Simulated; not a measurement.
# Si8Lu4C8, PBE: a self-consistent calculation at fixed positions

Program: an electronic-structure code (development build), plane waves with its own PAW datasets. The cell is disordered. It was generated, and needn't be a real material.

## Input

Lengths are in Å, energies in eV and positions fractional. Keys for the starting density, mixing and convergence are left out.

```yaml
crystal:
  lattice:
    - [6.603158, 0.830119, 1.06485]
    - [1.697924, 6.324174, -2.016748]
    - [0.765689, 0.320941, 7.651678]
  atoms:
    - { symbol: Si, position: [0.486777, 0.155985, 0.725103] }
    - { symbol: Si, position: [0.274413, 0.442204, 0.023286] }
    - { symbol: Si, position: [0.221275, 0.703982, 0.309811] }
    - { symbol: Si, position: [0.109412, 0.796691, 0.007078] }
    - { symbol: Si, position: [0.514991, 0.644822, 0.02746] }
    - { symbol: Si, position: [0.57067, 0.420298, 0.248488] }
    - { symbol: Si, position: [0.877326, 0.748704, 0.597975] }
    - { symbol: Si, position: [0.999007, 0.486839, 0.879335] }
    - { symbol: Lu, position: [0.132034, 0.042646, 0.650277] }
    - { symbol: Lu, position: [0.67332, 0.000258, 0.988412] }
    - { symbol: Lu, position: [0.778733, 0.723331, 0.273873] }
    - { symbol: Lu, position: [0.527856, 0.589655, 0.641555] }
    - { symbol: C, position: [0.943068, 0.426862, 0.617122] }
    - { symbol: C, position: [0.392035, 0.010895, 0.310301] }
    - { symbol: C, position: [0.771878, 0.329241, 0.944408] }
    - { symbol: C, position: [0.314865, 0.293327, 0.280899] }
    - { symbol: C, position: [0.02184, 0.239435, 0.023941] }
    - { symbol: C, position: [0.2895, 0.000249, 0.977231] }
    - { symbol: C, position: [0.105808, 0.685325, 0.728391] }
    - { symbol: C, position: [0.128433, 0.13298, 0.25392] }
kpoints:
  mp_grid: { grid: [3, 3, 3], shift: [0.0, 0.5, 0.5] }
magnetization:
  spin_polarized: false
scf:
  occupations: { method: fermi_dirac, width: 0.0222 }
  lower_state_search: "off"
hamiltonian:
  pseudopotentials: { kind: paw }
  xc: pbe
basis:
  ecutwfc: 420
```

## Result

- Free energy: -66000.8917 eV per cell, -3300.0446 eV per atom (its zero depends on the PAW datasets)
- Energy extrapolated to zero smearing: -66000.8820 eV per cell
- Valence electrons: 164
- k-points at the start of the run: 14
- Spin: not polarised

Electrons near each atom are the smooth valence density's integral over a sphere (radii in Å: Si 1.40, Lu 1.40, C 1.06). The spheres may overlap, only waves up to 11 Å⁻¹ are summed, and the values aren't ionic charges.

| Atom | Electrons |
|---|---|
| Si 1 | 3.13 |
| Si 2 | 3.75 |
| Si 3 | 3.55 |
| Si 4 | 3.68 |
| Si 5 | 3.61 |
| Si 6 | 3.52 |
| Si 7 | 3.57 |
| Si 8 | 3.80 |
| Lu 9 | 22.87 |
| Lu 10 | 22.99 |
| Lu 11 | 22.96 |
| Lu 12 | 22.84 |
| C 13 | 3.39 |
| C 14 | 3.42 |
| C 15 | 3.60 |
| C 16 | 3.43 |
| C 17 | 3.44 |
| C 18 | 3.49 |
| C 19 | 3.65 |
| C 20 | 3.28 |

Long-wave Fourier components of the smooth valence density, as its integral over the cell times exp(-iG·r), in electrons:

| h k l | d, Å | Re | Im |
|---|---|---|---|
| 0 0 1 | 6.996 | 4.24 | 12.0 |
| 0 1 0 | 6.132 | 15.3 | 22.7 |
| 1 0 0 | 5.984 | -6.93 | 15.6 |
| 1 0 1 | 5.654 | 15.6 | 18.1 |
| 0 1 -1 | 5.654 | 7.92 | -14.4 |
| 1 1 0 | 5.497 | -9.38 | -18.3 |
| 1 1 1 | 4.378 | 3.93 | 66.7 |
| 1 1 -1 | 4.269 | -34.4 | -4.99 |
| 0 1 1 | 3.991 | 29.2 | -7.15 |
| 1 -1 1 | 3.966 | -36.7 | 20.5 |
| 1 0 -1 | 3.909 | -23.5 | 19.6 |
| 1 0 2 | 3.640 | -23.1 | 9.22 |
| 1 -1 0 | 3.629 | 37.2 | 0.87 |
| 0 1 -2 | 3.607 | 15.9 | -20.1 |

This state isn't known to be the ground state.
